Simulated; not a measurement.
# Rh4C8Ce4, a composed functional: a self-consistent calculation at fixed positions

Program: an electronic-structure code (development build), plane waves with its own PAW datasets. The cell matches entry 4002638 of the Crystallography Open Database, at 0.997 times its volume per atom. It carries a charge of -2 e.

## Input

Lengths are in Å, energies in eV and positions fractional. Keys for the starting density, mixing and convergence are left out.

```yaml
crystal:
  lattice:
    - [3.920293, 0.0, 0.0]
    - [0.0, 3.920293, 0.0]
    - [0.0, 0.0, 15.243642]
  atoms:
    - { symbol: Rh, position: [0.148, 0.1533, 0.594] }
    - { symbol: Rh, position: [0.8467, 0.148, 0.344] }
    - { symbol: Rh, position: [0.852, 0.8467, 0.094] }
    - { symbol: Rh, position: [0.1533, 0.852, 0.844] }
    - { symbol: C, position: [0.145, 0.165, 0.4605] }
    - { symbol: C, position: [0.835, 0.145, 0.2105] }
    - { symbol: C, position: [0.855, 0.835, 0.9605] }
    - { symbol: C, position: [0.165, 0.855, 0.7105] }
    - { symbol: C, position: [0.15, 0.647, 0.637] }
    - { symbol: C, position: [0.353, 0.15, 0.387] }
    - { symbol: C, position: [0.85, 0.353, 0.137] }
    - { symbol: C, position: [0.647, 0.85, 0.887] }
    - { symbol: Ce, position: [0.3485, 0.3517, 0.0] }
    - { symbol: Ce, position: [0.6483, 0.3485, 0.75] }
    - { symbol: Ce, position: [0.6515, 0.6483, 0.5] }
    - { symbol: Ce, position: [0.3517, 0.6515, 0.25] }
kpoints:
  mp_grid: { grid: [5, 5, 2], shift: [0.0, 0.0, 0.0] }
magnetization:
  spin_polarized: false
scf:
  occupations: { method: fermi_dirac }
  lower_state_search: "off"
hamiltonian:
  pseudopotentials: { kind: paw }
  xc: { exchange: { rpw86: 0.11, rpbe: 0.89 }, correlation: vwn5 }
total_charge: -2
basis:
  ecutwfc: 420
```

## Result

- Free energy: -54523.9167 eV per cell, -3407.7448 eV per atom (its zero depends on the PAW datasets)
- Energy extrapolated to zero smearing: -54523.4248 eV per cell
- Valence electrons: 150
- k-points at the start of the run: 14
- Spin: not polarised

Electrons near each atom are the smooth valence density's integral over a sphere (radii in Å: Rh 1.40, C 1.06, Ce 1.40). The spheres may overlap, only waves up to 11 Å⁻¹ are summed, and the values aren't ionic charges.

| Atom | Electrons |
|---|---|
| Rh 1 | 16.90 |
| Rh 2 | 16.90 |
| Rh 3 | 16.90 |
| Rh 4 | 16.90 |
| C 5 | 4.30 |
| C 6 | 4.30 |
| C 7 | 4.30 |
| C 8 | 4.30 |
| C 9 | 4.29 |
| C 10 | 4.29 |
| C 11 | 4.29 |
| C 12 | 4.29 |
| Ce 13 | 9.49 |
| Ce 14 | 9.49 |
| Ce 15 | 9.49 |
| Ce 16 | 9.49 |

Long-wave Fourier components of the smooth valence density, as the integral over the cell of the density times exp(-iG·r), in electrons:

| h k l | d, Å | Re | Im |
|---|---|---|---|
| 0 1 0 | 3.920 | 21.0 | 0.00 |
| 1 0 0 | 3.920 | 21.0 | 0.00 |
| 0 0 4 | 3.811 | -15.1 | -22.8 |
| 0 1 1 | 3.797 | -6.95 | 22.6 |
| 0 1 -1 | 3.797 | 6.95 | 22.6 |
| 1 0 1 | 3.797 | 22.6 | 6.95 |
| 1 0 -1 | 3.797 | -22.6 | 6.95 |
| 0 1 2 | 3.486 | 0.01 | 6.82 |
| 0 1 -2 | 3.486 | 0.01 | -6.82 |
| 1 0 2 | 3.486 | -0.01 | -6.82 |
| 1 0 -2 | 3.486 | -0.01 | 6.82 |
| 0 1 3 | 3.104 | 0.90 | -22.0 |
| 0 1 -3 | 3.104 | -0.90 | -22.0 |
| 1 0 3 | 3.104 | 22.0 | 0.90 |

This state isn't known to be the ground state. Spin polarisation was switched off, and a magnetic state may lie much lower.
